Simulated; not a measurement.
# Li8Cl8, r2SCAN: a self-consistent calculation at fixed positions

Program: an electronic-structure code (development build), plane waves with its own PAW datasets. The cell is a known structure type with other elements put in, then strained and with its atoms displaced. It was generated, and needn't be a real material.

## Input

Lengths are in Å, energies in eV and positions fractional. Keys for the starting density, mixing and convergence are left out.

```yaml
crystal:
  lattice:
    - [9.517285, 0.16629, -0.013668]
    - [0.1663, 9.747519, -0.16986]
    - [-0.005779, -0.071699, 4.129387]
  atoms:
    - { symbol: Li, position: [0.750845, 0.589163, 0.777046] }
    - { symbol: Li, position: [0.425813, 0.777584, 0.227876] }
    - { symbol: Li, position: [0.263202, 0.118449, 0.758935] }
    - { symbol: Li, position: [0.596192, 0.266498, 0.303188] }
    - { symbol: Li, position: [0.74072, 0.920011, 0.753195] }
    - { symbol: Li, position: [0.248227, 0.411155, 0.763242] }
    - { symbol: Li, position: [0.920334, 0.238797, 0.21498] }
    - { symbol: Li, position: [0.098594, 0.765331, 0.212198] }
    - { symbol: Cl, position: [0.257235, 0.937916, 0.271526] }
    - { symbol: Cl, position: [0.04772, 0.247201, 0.736203] }
    - { symbol: Cl, position: [0.775628, 0.413012, 0.239674] }
    - { symbol: Cl, position: [0.932452, 0.751183, 0.724813] }
    - { symbol: Cl, position: [0.262083, 0.547671, 0.244934] }
    - { symbol: Cl, position: [0.735739, 0.047368, 0.184933] }
    - { symbol: Cl, position: [0.567295, 0.739233, 0.787978] }
    - { symbol: Cl, position: [0.449122, 0.255581, 0.758798] }
kpoints:
  mp_grid: { grid: [2, 2, 4], shift: [0.0, 0.5, 0.0] }
magnetization:
  spin_polarized: false
scf:
  occupations: { method: fermi_dirac, width: 0.0471 }
  lower_state_search: "off"
hamiltonian:
  pseudopotentials: { kind: paw }
  xc: r2scan
basis:
  ecutwfc: 500
```

## Result

- Free energy: -10340.9041 eV per cell, -646.3065 eV per atom (its zero depends on the PAW datasets)
- Energy extrapolated to zero smearing: -10340.9041 eV per cell
- Valence electrons: 80
- k-points at the start of the run: 8
- Spin: not polarised

Electrons near each atom are the smooth valence density's integral over a sphere (radii in Å: Li 1.40, Cl 1.28). The spheres may overlap, only waves up to 11 Å⁻¹ are summed, and the values aren't ionic charges.

| Atom | Electrons |
|---|---|
| Li 1 | 2.69 |
| Li 2 | 2.80 |
| Li 3 | 2.70 |
| Li 4 | 2.74 |
| Li 5 | 2.88 |
| Li 6 | 2.68 |
| Li 7 | 2.94 |
| Li 8 | 2.58 |
| Cl 9 | 6.27 |
| Cl 10 | 6.27 |
| Cl 11 | 6.28 |
| Cl 12 | 6.25 |
| Cl 13 | 6.24 |
| Cl 14 | 6.27 |
| Cl 15 | 6.28 |
| Cl 16 | 6.28 |

Long-wave Fourier components of the smooth valence density, as its integral over the cell times exp(-iG·r), in electrons:

| h k l | d, Å | Re | Im |
|---|---|---|---|
| 0 1 0 | 9.739 | 0.34 | -1.46 |
| 1 0 0 | 9.513 | -0.67 | 1.40 |
| 1 1 0 | 6.925 | -0.66 | -0.11 |
| 1 -1 0 | 6.691 | -0.55 | 1.66 |
| 0 2 0 | 4.869 | -11.8 | 3.14 |
| 2 0 0 | 4.756 | -10.1 | 1.89 |
| 1 2 0 | 4.396 | -0.95 | -1.18 |
| 2 1 0 | 4.333 | 0.41 | -2.53 |
| 1 -2 0 | 4.275 | -0.44 | -1.96 |
| 2 -1 0 | 4.217 | -1.07 | -1.39 |
| 0 0 1 | 4.128 | 3.34 | 0.44 |
| 0 1 -1 | 3.849 | 0.55 | 1.50 |
| 1 0 -1 | 3.789 | -0.08 | 2.34 |
| 1 0 1 | 3.784 | -2.65 | 2.47 |

This state isn't known to be the ground state.
